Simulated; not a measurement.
# As4Te6, PBE: a self-consistent calculation at fixed positions

Program: an electronic-structure code (development build), plane waves with its own PAW datasets. The cell is strained, with displaced atoms. It was generated, and needn't be a real material.

## Input

Lengths are in Å, energies in eV and positions fractional. Keys for the starting density, mixing and convergence are left out.

```yaml
crystal:
  lattice:
    - [-0.049327, 3.916083, 0.035486]
    - [6.793643, -2.046112, 0.018202]
    - [0.774036, -0.097759, -9.564358]
  atoms:
    - { symbol: As, position: [0.614313, 0.207405, 0.559833] }
    - { symbol: As, position: [0.40065, 0.772965, 0.442298] }
    - { symbol: As, position: [0.177383, 0.398768, 0.858826] }
    - { symbol: As, position: [0.782062, 0.593014, 0.136899] }
    - { symbol: Te, position: [0.051808, 0.061807, 0.702727] }
    - { symbol: Te, position: [0.011192, 0.955902, 0.29186] }
    - { symbol: Te, position: [0.755154, 0.53918, 0.656624] }
    - { symbol: Te, position: [0.200468, 0.442438, 0.341453] }
    - { symbol: Te, position: [0.398644, 0.760874, 0.960647] }
    - { symbol: Te, position: [0.600212, 0.238439, 0.02888] }
kpoints:
  mp_grid: { grid: [5, 3, 2], shift: [0.0, 0.0, 0.5] }
magnetization:
  spin_polarized: false
scf:
  occupations: { method: fermi_dirac }
  lower_state_search: "off"
hamiltonian:
  pseudopotentials: { kind: paw }
  xc: pbe
basis:
  ecutwfc: 420
```

## Result

- Free energy: -61302.8539 eV per cell, -6130.2854 eV per atom (its zero depends on the PAW datasets)
- Energy extrapolated to zero smearing: -61302.8391 eV per cell
- Valence electrons: 156
- k-points at the start of the run: 15
- Spin: not polarised

Electrons near each atom are the smooth valence density's integral over a sphere (radii in Å: As 1.40, Te 1.40). The spheres may overlap, only waves up to 11 Å⁻¹ are summed, and the values aren't ionic charges.

| Atom | Electrons |
|---|---|
| As 1 | 14.16 |
| As 2 | 14.02 |
| As 3 | 14.01 |
| As 4 | 13.94 |
| Te 5 | 14.20 |
| Te 6 | 14.10 |
| Te 7 | 14.16 |
| Te 8 | 14.15 |
| Te 9 | 14.12 |
| Te 10 | 14.14 |

Long-wave Fourier components of the smooth valence density, as its integral over the cell times exp(-iG·r), in electrons:

| h k l | d, Å | Re | Im |
|---|---|---|---|
| 0 0 1 | 9.567 | -3.75 | 1.14 |
| 0 1 0 | 6.748 | -15.0 | -3.23 |
| 0 1 1 | 5.720 | 6.87 | 0.42 |
| 0 1 -1 | 5.329 | -26.2 | 0.69 |
| 0 0 2 | 4.784 | 5.60 | 0.31 |
| 0 1 2 | 4.048 | -10.7 | 1.29 |
| 1 -1 0 | 3.784 | -0.99 | -0.36 |
| 0 1 -2 | 3.771 | 7.86 | 2.06 |
| 1 0 0 | 3.736 | -3.02 | -2.11 |
| 1 -1 -1 | 3.567 | -0.02 | -0.21 |
| 1 0 1 | 3.484 | -4.96 | -0.47 |
| 1 0 -1 | 3.476 | -2.59 | 2.24 |
| 1 -1 1 | 3.473 | -2.19 | -1.70 |
| 0 2 0 | 3.374 | 0.30 | -1.94 |

This state isn't known to be the ground state.
